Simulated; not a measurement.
# AgFe2Ti, RPBE: a self-consistent calculation at fixed positions

Program: an electronic-structure code (development build), plane waves with its own PAW datasets. The cell is a known structure type with other elements put in, at an estimated volume. It was generated, and needn't be a real material.

## Input

Lengths are in Å, energies in eV and positions fractional. Keys for the starting density, mixing and convergence are left out.

```yaml
crystal:
  lattice:
    - [3.67103707, 0.0, 0.0]
    - [0.0, 3.67103707, 0.0]
    - [0.0, 0.0, 3.59142388]
  atoms:
    - { symbol: Ag, position: [0.0, 0.0, 0.0] }
    - { symbol: Fe, position: [0.0, 0.5, 0.5] }
    - { symbol: Fe, position: [0.5, 0.0, 0.5] }
    - { symbol: Ti, position: [0.5, 0.5, 0.0] }
kpoints:
  mp_grid: { grid: [5, 5, 5], shift: [0.5, 0.5, 0.5] }
magnetization:
  spin_polarized: false
scf:
  occupations: { method: fermi_dirac, width: 0.0311 }
  lower_state_search: "off"
hamiltonian:
  pseudopotentials: { kind: paw }
  xc: rpbe
basis:
  ecutwfc: 420
```

## Result

- Free energy: -19071.4411 eV per cell, -4767.8603 eV per atom (its zero depends on the PAW datasets)
- Energy extrapolated to zero smearing: -19071.4311 eV per cell
- Valence electrons: 63
- k-points at the start of the run: 18
- Spin: not polarised

Electrons near each atom are the smooth valence density's integral over a sphere (radii in Å: Ag 1.40, Fe 1.40, Ti 1.40). The spheres may overlap, only waves up to 11 Å⁻¹ are summed, and the values aren't ionic charges.

| Atom | Electrons |
|---|---|
| Ag 1 | 18.74 |
| Fe 2 | 16.13 |
| Fe 3 | 16.13 |
| Ti 4 | 11.44 |

Long-wave Fourier components of the smooth valence density, as its integral over the cell times exp(-iG·r), in electrons:

| h k l | d, Å | Re | Im |
|---|---|---|---|
| 0 1 0 | 3.671 | 5.79 | 0.00 |
| 1 0 0 | 3.671 | 5.79 | 0.00 |
| 0 0 1 | 3.591 | -2.74 | 0.00 |
| 1 1 0 | 2.596 | -3.30 | 0.00 |
| 1 -1 0 | 2.596 | -3.30 | 0.00 |
| 0 1 1 | 2.567 | 4.69 | 0.00 |
| 0 1 -1 | 2.567 | 4.69 | 0.00 |
| 1 0 1 | 2.567 | 4.69 | 0.00 |
| 1 0 -1 | 2.567 | 4.69 | 0.00 |
| 1 1 1 | 2.104 | 31.5 | 0.00 |
| 1 1 -1 | 2.104 | 31.5 | 0.00 |
| 1 -1 1 | 2.104 | 31.5 | 0.00 |
| 1 -1 -1 | 2.104 | 31.5 | 0.00 |
| 0 2 0 | 1.835 | 26.9 | 0.00 |

This state isn't known to be the ground state.
